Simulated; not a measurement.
# S3Cl4Nb2, PBE: a self-consistent calculation at fixed positions

Program: an electronic-structure code (development build), plane waves with its own PAW datasets. The cell is a crystal's, with a point defect. It was generated, and needn't be a real material.

## Input

Lengths are in Å, energies in eV and positions fractional. Keys for the starting density, mixing and convergence are left out.

```yaml
crystal:
  lattice:
    - [-0.773549, 0.092069, 6.518245]
    - [-0.387782, -5.616882, 3.177217]
    - [6.031192, 0.047177, 3.256525]
  atoms:
    - { symbol: S, position: [0.851256, 0.003007, 0.312179] }
    - { symbol: Cl, position: [0.424806, 0.597006, 0.242637] }
    - { symbol: Cl, position: [0.964402, 0.582416, 0.744843] }
    - { symbol: Cl, position: [0.517073, 0.443122, 0.772566] }
    - { symbol: Cl, position: [0.051802, 0.371399, 0.200192] }
    - { symbol: Nb, position: [0.16833, 0.705981, 0.033782] }
    - { symbol: Nb, position: [0.903172, 0.274679, 0.966931] }
    - { symbol: S, position: [0.651562, 0.98622, 0.153368] }
    - { symbol: S, position: [0.347469, 0.985862, 0.837237] }
kpoints:
  mp_grid: { grid: [4, 3, 3], shift: [0.5, 0.0, 0.5] }
magnetization:
  spin_polarized: false
scf:
  occupations: { method: fermi_dirac }
  lower_state_search: "off"
hamiltonian:
  pseudopotentials: { kind: paw }
  xc: pbe
basis:
  ecutwfc: 420
```

## Result

- Free energy: -16135.8611 eV per cell, -1792.8735 eV per atom (its zero depends on the PAW datasets)
- Energy extrapolated to zero smearing: -16135.8175 eV per cell
- Valence electrons: 72
- k-points at the start of the run: 18
- Spin: not polarised

Electrons near each atom are the smooth valence density's integral over a sphere (radii in Å: S 1.32, Cl 1.28, Nb 1.40). The spheres may overlap, only waves up to 11 Å⁻¹ are summed, and the values aren't ionic charges.

| Atom | Electrons |
|---|---|
| S 1 | 5.45 |
| Cl 2 | 6.23 |
| Cl 3 | 6.22 |
| Cl 4 | 6.24 |
| Cl 5 | 6.26 |
| Nb 6 | 11.23 |
| Nb 7 | 11.10 |
| S 8 | 5.30 |
| S 9 | 5.21 |

Long-wave Fourier components of the smooth valence density, as its integral over the cell times exp(-iG·r), in electrons:

| h k l | d, Å | Re | Im |
|---|---|---|---|
| 0 0 1 | 6.373 | 27.6 | -4.15 |
| 0 1 0 | 5.661 | -9.33 | 0.48 |
| 1 0 0 | 5.428 | 10.9 | -2.03 |
| 1 1 0 | 5.316 | 9.66 | 0.81 |
| 1 0 1 | 5.030 | 9.85 | -6.79 |
| 1 1 1 | 4.928 | 13.3 | -7.38 |
| 0 1 -1 | 4.240 | -4.77 | 3.68 |
| 0 1 1 | 4.225 | -0.29 | -5.89 |
| 1 0 -1 | 3.590 | 7.74 | -2.16 |
| 1 1 -1 | 3.562 | 1.00 | -0.32 |
| 2 1 1 | 3.258 | 7.19 | -7.60 |
| 1 0 2 | 3.255 | 6.86 | -2.89 |
| 1 -1 0 | 3.246 | -12.6 | 8.61 |
| 1 1 2 | 3.224 | 13.0 | 1.07 |

This state isn't known to be the ground state.
